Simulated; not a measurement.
# Au6Sn6K2Si, PBE: a self-consistent calculation at fixed positions

Program: an electronic-structure code (development build), plane waves with its own PAW datasets. The cell is a crystal's, with a point defect. It was generated, and needn't be a real material.

## Input

Lengths are in Å, energies in eV and positions fractional. Keys for the starting density, mixing and convergence are left out.

```yaml
crystal:
  lattice:
    - [4.573661, 0.0057, -0.01207]
    - [0.009365, 7.886956, -0.215088]
    - [-0.024004, -0.260354, 9.473681]
  atoms:
    - { symbol: Au, position: [0.241217, 0.22757, 0.060098] }
    - { symbol: Au, position: [0.747481, 0.732662, 0.916029] }
    - { symbol: Au, position: [0.292891, 0.526962, 0.572354] }
    - { symbol: Au, position: [0.227628, 0.969967, 0.585867] }
    - { symbol: Au, position: [0.711628, 0.465054, 0.395155] }
    - { symbol: Au, position: [0.75602, 0.032365, 0.431864] }
    - { symbol: Sn, position: [0.292191, 0.264145, 0.37782] }
    - { symbol: Sn, position: [0.763974, 0.761433, 0.614138] }
    - { symbol: Sn, position: [0.244502, 0.554543, 0.890342] }
    - { symbol: Sn, position: [0.262836, 0.943661, 0.88867] }
    - { symbol: Sn, position: [0.775092, 0.44582, 0.101867] }
    - { symbol: Sn, position: [0.755477, 0.07527, 0.138449] }
    - { symbol: K, position: [0.238181, 0.76428, 0.245098] }
    - { symbol: K, position: [0.726369, 0.222511, 0.737678] }
    - { symbol: Si, position: [0.345289, 0.437217, 0.170888] }
kpoints:
  mp_grid: { grid: [4, 3, 2], shift: [0.0, 0.0, 0.5] }
magnetization:
  spin_polarized: false
scf:
  occupations: { method: fermi_dirac }
  lower_state_search: "off"
hamiltonian:
  pseudopotentials: { kind: paw }
  xc: pbe
basis:
  ecutwfc: 420
```

## Result

- Free energy: -118747.8253 eV per cell, -7916.5217 eV per atom (its zero depends on the PAW datasets)
- Energy extrapolated to zero smearing: -118747.7255 eV per cell
- Valence electrons: 220
- k-points at the start of the run: 12
- Spin: not polarised

Electrons near each atom are the smooth valence density's integral over a sphere (radii in Å: Au 1.40, Sn 1.40, K 1.40, Si 1.40). The spheres may overlap, only waves up to 11 Å⁻¹ are summed, and the values aren't ionic charges.

| Atom | Electrons |
|---|---|
| Au 1 | 18.45 |
| Au 2 | 17.96 |
| Au 3 | 17.90 |
| Au 4 | 17.90 |
| Au 5 | 18.02 |
| Au 6 | 17.90 |
| Sn 7 | 12.47 |
| Sn 8 | 12.22 |
| Sn 9 | 12.31 |
| Sn 10 | 12.29 |
| Sn 11 | 12.74 |
| Sn 12 | 12.30 |
| K 13 | 7.94 |
| K 14 | 7.87 |
| Si 15 | 5.14 |

Long-wave Fourier components of the smooth valence density, as its integral over the cell times exp(-iG·r), in electrons:

| h k l | d, Å | Re | Im |
|---|---|---|---|
| 0 0 1 | 9.463 | -8.99 | -3.56 |
| 0 1 0 | 7.878 | -1.35 | -3.52 |
| 0 1 -1 | 6.224 | 30.9 | -6.49 |
| 0 1 1 | 5.898 | -38.9 | 4.73 |
| 0 0 2 | 4.731 | 41.9 | 0.51 |
| 1 0 0 | 4.574 | -6.54 | -1.56 |
| 0 1 -2 | 4.158 | 8.00 | 6.07 |
| 1 0 -1 | 4.126 | -8.40 | -4.77 |
| 1 0 1 | 4.110 | 21.2 | -1.99 |
| 0 1 2 | 3.962 | -8.91 | -7.64 |
| 1 1 0 | 3.959 | -2.01 | 3.62 |
| 1 -1 0 | 3.952 | 19.3 | -3.92 |
| 0 2 0 | 3.939 | 23.8 | -4.11 |
| 0 2 -1 | 3.709 | -34.8 | -5.22 |

This state isn't known to be the ground state.
